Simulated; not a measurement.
# Rb2Gd2S4, PBE: a self-consistent calculation at fixed positions

Program: an electronic-structure code (development build), plane waves with its own PAW datasets. The cell matches entry 4004090 of the Crystallography Open Database, at 1.038 times its volume per atom.

## Input

Lengths are in Å, energies in eV and positions fractional. Keys for the starting density, mixing and convergence are left out.

```yaml
crystal:
  lattice:
    - [2.07400787, 1.19743623, 7.71908465]
    - [-4.14801574, 2.39487247, 15.43816929]
    - [0.0, -2.39486234, 7.71908465]
  atoms:
    - { symbol: Rb, position: [0.0, 0.0, 0.0], spin: 0.0 }
    - { symbol: Rb, position: [0.0, 0.5, 0.0], spin: 0.0 }
    - { symbol: Gd, position: [0.5, 0.25, 0.5], spin: 7.0 }
    - { symbol: Gd, position: [0.5, 0.75, 0.5], spin: -7.0 }
    - { symbol: S, position: [0.2324, 0.1162, 0.2324], spin: 0.0 }
    - { symbol: S, position: [0.2324, 0.6162, 0.2324], spin: 0.0 }
    - { symbol: S, position: [0.7676, 0.3838, 0.7676], spin: 0.0 }
    - { symbol: S, position: [0.7676, 0.8838, 0.7676], spin: 0.0 }
kpoints:
  mp_grid: { grid: [5, 3, 5], shift: [0.5, 0.5, 0.5] }
magnetization:
  spin_polarized: true
scf:
  occupations: { method: methfessel_paxton, width: 0.0324 }
hamiltonian:
  pseudopotentials: { kind: paw }
  xc: pbe
basis:
  ecutwfc: 420
```

## Result

- Free energy: -28822.3061 eV per cell, -3602.7883 eV per atom (its zero depends on the PAW datasets)
- Energy extrapolated to zero smearing: -28822.3061 eV per cell
- Valence electrons: 78
- k-points at the start of the run: 24
- Spin: collinear
- Total spin moment of the cell: about 0.0 μB

Electrons near each atom are the smooth valence density's integral over a sphere (radii in Å: Rb 1.40, Gd 1.40, S 1.32). The spheres may overlap, only waves up to 11 Å⁻¹ are summed, and the values aren't ionic charges. The spin moments are the program's own, from other spheres that don't overlap.

| Atom | Electrons | Spin moment, μB |
|---|---|---|
| Rb 1 | 7.48 | 0.00 |
| Rb 2 | 7.48 | 0.00 |
| Gd 3 | 15.61 | 6.90 |
| Gd 4 | 15.61 | -6.90 |
| S 5 | 5.35 | 0.00 |
| S 6 | 5.35 | 0.00 |
| S 7 | 5.35 | 0.00 |
| S 8 | 5.35 | 0.00 |

Long-wave Fourier components of the smooth valence density, as its integral over the cell times exp(-iG·r), in electrons:

| h k l | d, Å | Re | Im |
|---|---|---|---|
| 1 2 1 | 7.719 | -23.9 | 0.00 |
| 2 4 2 | 3.860 | 23.6 | 0.00 |
| 0 0 1 | 3.550 | -11.8 | 0.00 |
| 1 0 0 | 3.550 | -11.8 | 0.00 |
| 0 2 0 | 3.550 | -11.8 | 0.00 |
| 0 2 1 | 3.431 | 19.8 | 0.00 |
| 1 2 0 | 3.431 | 19.8 | 0.00 |
| 1 0 1 | 3.431 | 19.8 | 0.00 |
| 1 2 2 | 3.052 | 39.7 | 0.00 |
| 2 2 1 | 3.052 | 39.7 | 0.00 |
| 1 4 1 | 3.052 | 39.7 | 0.00 |
| 1 4 2 | 2.838 | -6.98 | 0.00 |
| 2 4 1 | 2.838 | -6.98 | 0.00 |
| 2 2 2 | 2.838 | -6.98 | 0.00 |

This state isn't known to be the ground state.
